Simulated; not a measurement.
# Cl8Li6Co, PBE: a self-consistent calculation at fixed positions

Program: an electronic-structure code (development build), plane waves with its own PAW datasets. The cell is disordered. It was generated, and needn't be a real material.

## Input

Lengths are in Å, energies in eV and positions fractional. Keys for the starting density, mixing and convergence are left out.

```yaml
crystal:
  lattice:
    - [6.506317, 0.34507, 0.401053]
    - [-0.594605, 6.851219, -1.016163]
    - [-0.436232, 1.069541, 6.469701]
  atoms:
    - { symbol: Cl, position: [0.147935, 0.908722, 0.786848] }
    - { symbol: Cl, position: [0.171729, 0.272872, 0.735816] }
    - { symbol: Cl, position: [0.349878, 0.722241, 0.052658] }
    - { symbol: Cl, position: [0.378643, 0.003469, 0.318618] }
    - { symbol: Cl, position: [0.037281, 0.030944, 0.127306] }
    - { symbol: Cl, position: [0.522394, 0.934988, 0.674043] }
    - { symbol: Cl, position: [0.70744, 0.875479, 0.006367] }
    - { symbol: Cl, position: [0.328369, 0.609699, 0.684855] }
    - { symbol: Li, position: [0.621908, 0.693064, 0.36932] }
    - { symbol: Li, position: [0.888933, 0.070777, 0.513335] }
    - { symbol: Li, position: [0.069749, 0.724601, 0.38589] }
    - { symbol: Li, position: [0.547423, 0.313591, 0.550695] }
    - { symbol: Li, position: [0.194421, 0.379895, 0.207993] }
    - { symbol: Li, position: [0.936069, 0.572732, 0.898201] }
    - { symbol: Co, position: [0.519825, 0.21569, 0.982297] }
kpoints:
  mp_grid: { grid: [3, 3, 3], shift: [0.5, 0.5, 0.0] }
magnetization:
  spin_polarized: false
scf:
  occupations: { method: fermi_dirac }
  lower_state_search: "off"
hamiltonian:
  pseudopotentials: { kind: paw }
  xc: pbe
basis:
  ecutwfc: 420
```

## Result

- Free energy: -14990.5016 eV per cell, -999.3668 eV per atom (its zero depends on the PAW datasets)
- Energy extrapolated to zero smearing: -14990.2544 eV per cell
- Valence electrons: 91
- k-points at the start of the run: 14
- Spin: not polarised

Electrons near each atom are the smooth valence density's integral over a sphere (radii in Å: Cl 1.28, Li 1.40, Co 1.39). The spheres may overlap, only waves up to 11 Å⁻¹ are summed, and the values aren't ionic charges.

| Atom | Electrons |
|---|---|
| Cl 1 | 6.28 |
| Cl 2 | 6.17 |
| Cl 3 | 6.26 |
| Cl 4 | 6.19 |
| Cl 5 | 6.21 |
| Cl 6 | 6.23 |
| Cl 7 | 6.20 |
| Cl 8 | 6.23 |
| Li 9 | 2.43 |
| Li 10 | 2.40 |
| Li 11 | 2.41 |
| Li 12 | 2.43 |
| Li 13 | 2.37 |
| Li 14 | 2.32 |
| Co 15 | 15.87 |

Long-wave Fourier components of the smooth valence density, as its integral over the cell times exp(-iG·r), in electrons:

| h k l | d, Å | Re | Im |
|---|---|---|---|
| 0 1 0 | 6.944 | 20.1 | -1.92 |
| 0 0 1 | 6.570 | 19.1 | 9.17 |
| 1 0 0 | 6.522 | -18.6 | -15.8 |
| 1 -1 0 | 4.857 | -3.99 | -4.22 |
| 0 1 1 | 4.827 | 7.26 | -10.2 |
| 0 1 -1 | 4.720 | 3.66 | -4.45 |
| 1 1 0 | 4.657 | -1.13 | 9.75 |
| 1 0 1 | 4.638 | -3.64 | 0.13 |
| 1 0 -1 | 4.620 | -12.4 | 4.59 |
| 1 -1 -1 | 3.930 | 1.18 | -6.69 |
| 1 -1 1 | 3.882 | -3.28 | -11.0 |
| 1 1 1 | 3.831 | -4.02 | 11.9 |
| 1 1 -1 | 3.768 | 3.29 | 12.0 |
| 0 2 0 | 3.472 | -8.81 | -2.42 |

This state isn't known to be the ground state.
